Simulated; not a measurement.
# SrFeO2, LDA +U: a self-consistent calculation at fixed positions

Program: an electronic-structure code (development build), plane waves with its own PAW datasets. The cell is strained, with displaced atoms. It was generated, and needn't be a real material.

## Input

Lengths are in Å, energies in eV and positions fractional. Keys for the starting density, mixing and convergence are left out.

```yaml
crystal:
  lattice:
    - [4.096528, 0.037961, -0.012541]
    - [0.037961, 4.11383, 0.024226]
    - [-0.010918, 0.021092, 3.533001]
  atoms:
    - { symbol: Sr, position: [0.478023, 0.479695, 0.533246] }
    - { symbol: Fe, position: [0.009262, 0.079147, 0.936833] }
    - { symbol: O, position: [0.506374, 0.041391, 0.098829] }
    - { symbol: O, position: [0.934209, 0.50814, 0.939706] }
kpoints:
  mp_grid: { grid: [5, 5, 5], shift: [0.5, 0.5, 0.0] }
magnetization:
  spin_polarized: true
scf:
  occupations: { method: methfessel_paxton, width: 0.0696 }
hamiltonian:
  pseudopotentials: { kind: paw }
  xc: lda
  hubbard:
    projectors: all-electron-ortho-atomic
    sites:
      - { species: Fe, l: d, u_eff: 5.09 }
      - { species: O, l: p, u_eff: 3.01 }
    double_counting: amf
basis:
  ecutwfc: 420
```

## Result

- Free energy: -8978.5209 eV per cell, -2244.6302 eV per atom (its zero depends on the PAW datasets)
- Energy extrapolated to zero smearing: -8978.5209 eV per cell
- Valence electrons: 38
- k-points at the start of the run: 63
- Spin: collinear
- Total spin moment of the cell: about 0.0 μB

Electrons near each atom are the smooth valence density's integral over a sphere (radii in Å: Sr 1.40, Fe 1.40, O 0.95). The spheres may overlap, only waves up to 11 Å⁻¹ are summed, and the values aren't ionic charges. The spin moments are the program's own, from other spheres that don't overlap.

| Atom | Electrons | Spin moment, μB |
|---|---|---|
| Sr 1 | 8.17 | 0.00 |
| Fe 2 | 15.73 | -0.03 |
| O 3 | 5.58 | 0.00 |
| O 4 | 5.67 | 0.03 |

Long-wave Fourier components of the smooth valence density, as its integral over the cell times exp(-iG·r), in electrons:

| h k l | d, Å | Re | Im |
|---|---|---|---|
| 0 1 0 | 4.113 | 4.94 | -8.13 |
| 1 0 0 | 4.096 | 6.25 | 0.69 |
| 0 0 1 | 3.533 | 14.5 | 4.81 |
| 1 1 0 | 2.930 | 5.43 | -5.03 |
| 1 -1 0 | 2.876 | 6.26 | 1.87 |
| 0 1 1 | 2.696 | 13.3 | -5.98 |
| 1 0 -1 | 2.684 | 13.9 | -5.43 |
| 1 0 1 | 2.667 | 13.5 | 8.71 |
| 0 1 -1 | 2.664 | 10.4 | -3.68 |
| 1 1 1 | 2.260 | 1.54 | -1.28 |
| 1 1 -1 | 2.251 | -4.08 | -10.0 |
| 1 -1 -1 | 2.244 | 0.63 | -3.14 |
| 1 -1 1 | 2.216 | -2.11 | 6.18 |
| 0 2 0 | 2.057 | 12.9 | -8.53 |

This state isn't known to be the ground state.
